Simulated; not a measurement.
# KAg2Se2, HSE06: a self-consistent calculation at fixed positions

Program: an electronic-structure code (development build), plane waves with its own PAW datasets. The cell is a known structure type with other elements put in, then strained and with its atoms displaced. It was generated, and needn't be a real material.

## Input

Lengths are in Å, energies in eV and positions fractional. Keys for the starting density, mixing and convergence are left out.

```yaml
crystal:
  lattice:
    - [4.491371, -0.028657, 0.005013]
    - [-2.270504, 3.937124, 0.025482]
    - [0.008223, 0.053009, 7.438164]
  atoms:
    - { symbol: K, position: [0.024281, 0.988573, 0.000379] }
    - { symbol: Ag, position: [0.324193, 0.704697, 0.614115] }
    - { symbol: Ag, position: [0.631329, 0.290049, 0.378472] }
    - { symbol: Se, position: [0.280632, 0.633754, 0.259755] }
    - { symbol: Se, position: [0.620432, 0.345155, 0.761883] }
kpoints:
  mp_grid: { grid: [3, 3, 2], shift: [0, 0, 0] }
magnetization:
  spin_polarized: false
scf:
  occupations: { method: fermi_dirac, width: 0.0832 }
hamiltonian:
  pseudopotentials: { kind: paw }
  xc: hse06
basis:
  ecutwfc: 420
```

## Result

The hybrid ran on the mesh above. Its free energy and density were then corrected to a 5×5×3 mesh, by adding the change that a PBE run showed between the two meshes.

- Free energy: -27669.1168 eV per cell, -5533.8234 eV per atom (its zero depends on the PAW datasets)
- Valence electrons: 79
- k-points at the start of the run: 10
- Spin: not polarised

Electrons near each atom are the smooth valence density's integral over a sphere (radii in Å: K 1.40, Ag 1.40, Se 1.40). The spheres may overlap, only waves up to 11 Å⁻¹ are summed, and the values aren't ionic charges.

| Atom | Electrons |
|---|---|
| K 1 | 7.88 |
| Ag 2 | 17.96 |
| Ag 3 | 17.96 |
| Se 4 | 14.96 |
| Se 5 | 14.91 |

Long-wave Fourier components of the smooth valence density, as its integral over the cell times exp(-iG·r), in electrons:

| h k l | d, Å | Re | Im |
|---|---|---|---|
| 0 0 1 | 7.438 | -17.9 | -0.62 |
| 0 1 0 | 3.922 | -17.2 | -0.73 |
| 1 -1 0 | 3.919 | -22.4 | -6.12 |
| 1 0 0 | 3.876 | -22.0 | -6.95 |
| 0 0 2 | 3.719 | -15.8 | 3.42 |
| 0 1 1 | 3.490 | 11.7 | -0.15 |
| 1 -1 -1 | 3.474 | 12.1 | -5.26 |
| 1 -1 1 | 3.460 | 25.7 | 2.35 |
| 1 0 1 | 3.450 | 12.0 | -1.51 |
| 0 1 -1 | 3.449 | 10.4 | -2.25 |
| 1 0 -1 | 3.425 | 21.0 | 6.33 |
| 0 1 2 | 2.718 | 39.2 | 0.81 |
| 1 -1 -2 | 2.704 | -7.57 | 0.40 |
| 1 0 2 | 2.696 | -6.11 | -2.82 |

This state isn't known to be the ground state.
